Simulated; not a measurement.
# TeSc, a composed functional: a self-consistent calculation at fixed positions

Program: an electronic-structure code (development build), plane waves with its own PAW datasets. The cell is a known structure type with other elements put in, then strained and with its atoms displaced. It was generated, and needn't be a real material.

## Input

Lengths are in Å, energies in eV and positions fractional. Keys for the starting density, mixing and convergence are left out.

```yaml
crystal:
  lattice:
    - [-0.034448, 2.789913, 2.811869]
    - [2.841119, 0.022751, 2.75467]
    - [2.841899, 2.733494, 0.021971]
  atoms:
    - { symbol: Te, position: [0.467368, 0.509966, 0.534279] }
    - { symbol: Sc, position: [0.979377, 0.110624, 0.972054] }
kpoints:
  mp_grid: { grid: [6, 6, 6], shift: [0.5, 0.0, 0.0] }
magnetization:
  spin_polarized: false
scf:
  occupations: { method: fermi_dirac }
  lower_state_search: "off"
hamiltonian:
  pseudopotentials: { kind: paw }
  xc:
    exchange: { pbe: { weight: 1.0, kappa: 1.133, mu: 0.1418 } }
    correlation: lda
basis:
  ecutwfc: 420
```

## Result

- Free energy: -9108.2676 eV per cell, -4554.1338 eV per atom (its zero depends on the PAW datasets)
- Energy extrapolated to zero smearing: -9108.2454 eV per cell
- Valence electrons: 27
- k-points at the start of the run: 108
- Spin: not polarised

Electrons near each atom are the smooth valence density's integral over a sphere (radii in Å: Te 1.40, Sc 1.40). The spheres may overlap, only waves up to 11 Å⁻¹ are summed, and the values aren't ionic charges.

| Atom | Electrons |
|---|---|
| Te 1 | 14.54 |
| Sc 2 | 9.90 |

Long-wave Fourier components of the smooth valence density, as its integral over the cell times exp(-iG·r), in electrons:

| h k l | d, Å | Re | Im |
|---|---|---|---|
| 1 0 0 | 3.282 | -3.19 | -1.20 |
| 1 1 1 | 3.230 | -3.78 | -1.87 |
| 0 0 1 | 3.193 | -3.14 | 3.34 |
| 0 1 0 | 3.192 | -4.81 | -3.74 |
| 0 1 1 | 2.858 | 14.0 | -5.54 |
| 1 1 0 | 2.771 | 13.7 | -1.96 |
| 1 0 1 | 2.749 | 14.3 | 1.69 |
| 1 0 -1 | 2.002 | 9.56 | 2.26 |
| 1 -1 0 | 1.993 | 8.54 | 4.59 |
| 2 1 1 | 1.980 | 9.71 | -0.25 |
| 1 2 1 | 1.978 | 7.74 | -4.38 |
| 1 1 2 | 1.970 | 9.57 | -2.53 |
| 0 1 -1 | 1.925 | 8.10 | -2.10 |
| 1 -1 -1 | 1.729 | -1.61 | -0.27 |

This state isn't known to be the ground state.
